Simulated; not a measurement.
# NaOs, r2SCAN: a self-consistent calculation at fixed positions

Program: an electronic-structure code (development build), plane waves with its own PAW datasets. The cell is a known structure type with other elements put in, at an estimated volume. It was generated, and needn't be a real material.

## Input

Lengths are in Å, energies in eV and positions fractional. Keys for the starting density, mixing and convergence are left out.

```yaml
crystal:
  lattice:
    - [0.0, 2.65222593, 2.65222593]
    - [2.65222593, 0.0, 2.65222593]
    - [2.65222593, 2.65222593, 0.0]
  atoms:
    - { symbol: Na, position: [0.0, 0.0, 0.0] }
    - { symbol: Os, position: [0.5, 0.5, 0.5] }
kpoints:
  mp_grid: { grid: [6, 6, 6], shift: [0.0, 0.0, 0.0] }
magnetization:
  spin_polarized: false
scf:
  occupations: { method: fermi_dirac }
  lower_state_search: "off"
hamiltonian:
  pseudopotentials: { kind: paw }
  xc: r2scan
basis:
  ecutwfc: 500
```

## Result

- Free energy: -12880.3390 eV per cell, -6440.1695 eV per atom (its zero depends on the PAW datasets)
- Energy extrapolated to zero smearing: -12880.2861 eV per cell
- Valence electrons: 25
- k-points at the start of the run: 16
- Spin: not polarised

Electrons near each atom are the smooth valence density's integral over a sphere (radii in Å: Na 1.40, Os 1.40). The spheres may overlap, only waves up to 11 Å⁻¹ are summed, and the values aren't ionic charges.

| Atom | Electrons |
|---|---|
| Na 1 | 8.89 |
| Os 2 | 14.40 |

Long-wave Fourier components of the smooth valence density, as its integral over the cell times exp(-iG·r), in electrons:

| h k l | d, Å | Re | Im |
|---|---|---|---|
| 0 0 1 | 3.062 | -2.52 | 0.00 |
| 0 1 0 | 3.062 | -2.52 | 0.00 |
| 1 0 0 | 3.062 | -2.52 | 0.00 |
| 1 1 1 | 3.062 | -2.52 | 0.00 |
| 0 1 1 | 2.652 | 14.2 | 0.00 |
| 1 0 1 | 2.652 | 14.2 | 0.00 |
| 1 1 0 | 2.652 | 14.2 | 0.00 |
| 0 1 -1 | 1.875 | 9.64 | 0.00 |
| 1 0 -1 | 1.875 | 9.64 | 0.00 |
| 1 1 2 | 1.875 | 9.64 | 0.00 |
| 1 -1 0 | 1.875 | 9.64 | 0.00 |
| 1 2 1 | 1.875 | 9.64 | 0.00 |
| 2 1 1 | 1.875 | 9.64 | 0.00 |
| 0 1 2 | 1.599 | 1.14 | 0.00 |

This state isn't known to be the ground state.
